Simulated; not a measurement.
# Ba4La2Nb2O12, PBE: a self-consistent calculation at fixed positions

Program: an electronic-structure code (development build), plane waves with its own PAW datasets. The cell is strained, with displaced atoms. It was generated, and needn't be a real material.

## Input

Lengths are in Å, energies in eV and positions fractional. Keys for the starting density, mixing and convergence are left out.

```yaml
crystal:
  lattice:
    - [1.783915, 3.066405, 4.955371]
    - [5.279762, -3.058061, 0.020481]
    - [3.48229, 6.084335, -4.895067]
  atoms:
    - { symbol: Ba, position: [0.989409, 0.514466, 0.245607] }
    - { symbol: Ba, position: [0.486612, 0.018067, 0.768077] }
    - { symbol: Ba, position: [0.503609, 0.980706, 0.250223] }
    - { symbol: Ba, position: [0.988814, 0.479334, 0.766724] }
    - { symbol: La, position: [0.987212, 0.007245, 0.987085] }
    - { symbol: La, position: [0.515922, 0.467908, 0.501975] }
    - { symbol: Nb, position: [0.503683, 0.514359, 0.988959] }
    - { symbol: Nb, position: [0.016481, 0.987589, 0.508226] }
    - { symbol: O, position: [0.258168, 0.316441, 0.033544] }
    - { symbol: O, position: [0.749389, 0.800503, 0.525089] }
    - { symbol: O, position: [0.263665, 0.206166, 0.463575] }
    - { symbol: O, position: [0.762847, 0.688607, 0.951681] }
    - { symbol: O, position: [0.781113, 0.208608, 0.491501] }
    - { symbol: O, position: [0.281292, 0.736755, 0.983282] }
    - { symbol: O, position: [0.983031, 0.021378, 0.261464] }
    - { symbol: O, position: [0.461319, 0.484817, 0.78104] }
    - { symbol: O, position: [0.715701, 0.257117, 0.010367] }
    - { symbol: O, position: [0.215775, 0.769414, 0.508918] }
    - { symbol: O, position: [0.55086, 0.49728, 0.222224] }
    - { symbol: O, position: [0.03287, 0.994526, 0.721395] }
kpoints:
  mp_grid: { grid: [3, 3, 2], shift: [0.5, 0.5, 0.5] }
magnetization:
  spin_polarized: false
scf:
  occupations: { method: gaussian, width: 0.0311 }
  lower_state_search: "off"
hamiltonian:
  pseudopotentials: { kind: paw }
  xc: pbe
basis:
  ecutwfc: 420
```

## Result

- Free energy: -52239.2239 eV per cell, -2611.9612 eV per atom (its zero depends on the PAW datasets)
- Energy extrapolated to zero smearing: -52239.2239 eV per cell
- Valence electrons: 160
- k-points at the start of the run: 9
- Spin: not polarised

Electrons near each atom are the smooth valence density's integral over a sphere (radii in Å: Ba 1.40, La 1.40, Nb 1.40, O 0.95). The spheres may overlap, only waves up to 11 Å⁻¹ are summed, and the values aren't ionic charges.

| Atom | Electrons |
|---|---|
| Ba 1 | 7.36 |
| Ba 2 | 7.37 |
| Ba 3 | 7.35 |
| Ba 4 | 7.40 |
| La 5 | 8.47 |
| La 6 | 8.43 |
| Nb 7 | 12.58 |
| Nb 8 | 12.56 |
| O 9 | 5.70 |
| O 10 | 5.67 |
| O 11 | 5.71 |
| O 12 | 5.77 |
| O 13 | 5.73 |
| O 14 | 5.74 |
| O 15 | 5.65 |
| O 16 | 5.82 |
| O 17 | 5.72 |
| O 18 | 5.78 |
| O 19 | 5.70 |
| O 20 | 5.83 |

Long-wave Fourier components of the smooth valence density, as its integral over the cell times exp(-iG·r), in electrons:

| h k l | d, Å | Re | Im |
|---|---|---|---|
| 0 0 1 | 8.550 | 2.49 | 2.30 |
| 0 1 0 | 6.101 | 0.46 | -1.65 |
| 1 0 0 | 6.094 | -0.07 | 1.10 |
| 1 0 1 | 4.990 | -9.95 | 1.28 |
| 0 1 -1 | 4.981 | -14.8 | 0.66 |
| 0 1 1 | 4.952 | -22.6 | 0.74 |
| 1 0 -1 | 4.935 | -13.8 | 0.58 |
| 1 1 0 | 4.320 | 30.3 | -0.02 |
| 1 -1 0 | 4.303 | 28.6 | -3.96 |
| 0 0 2 | 4.275 | 28.5 | 4.37 |
| 1 -1 1 | 3.864 | -0.16 | 5.16 |
| 1 1 1 | 3.862 | -1.57 | 0.19 |
| 1 1 -1 | 3.850 | 1.20 | -2.79 |
| 1 -1 -1 | 3.824 | -2.18 | 2.19 |

This state isn't known to be the ground state.
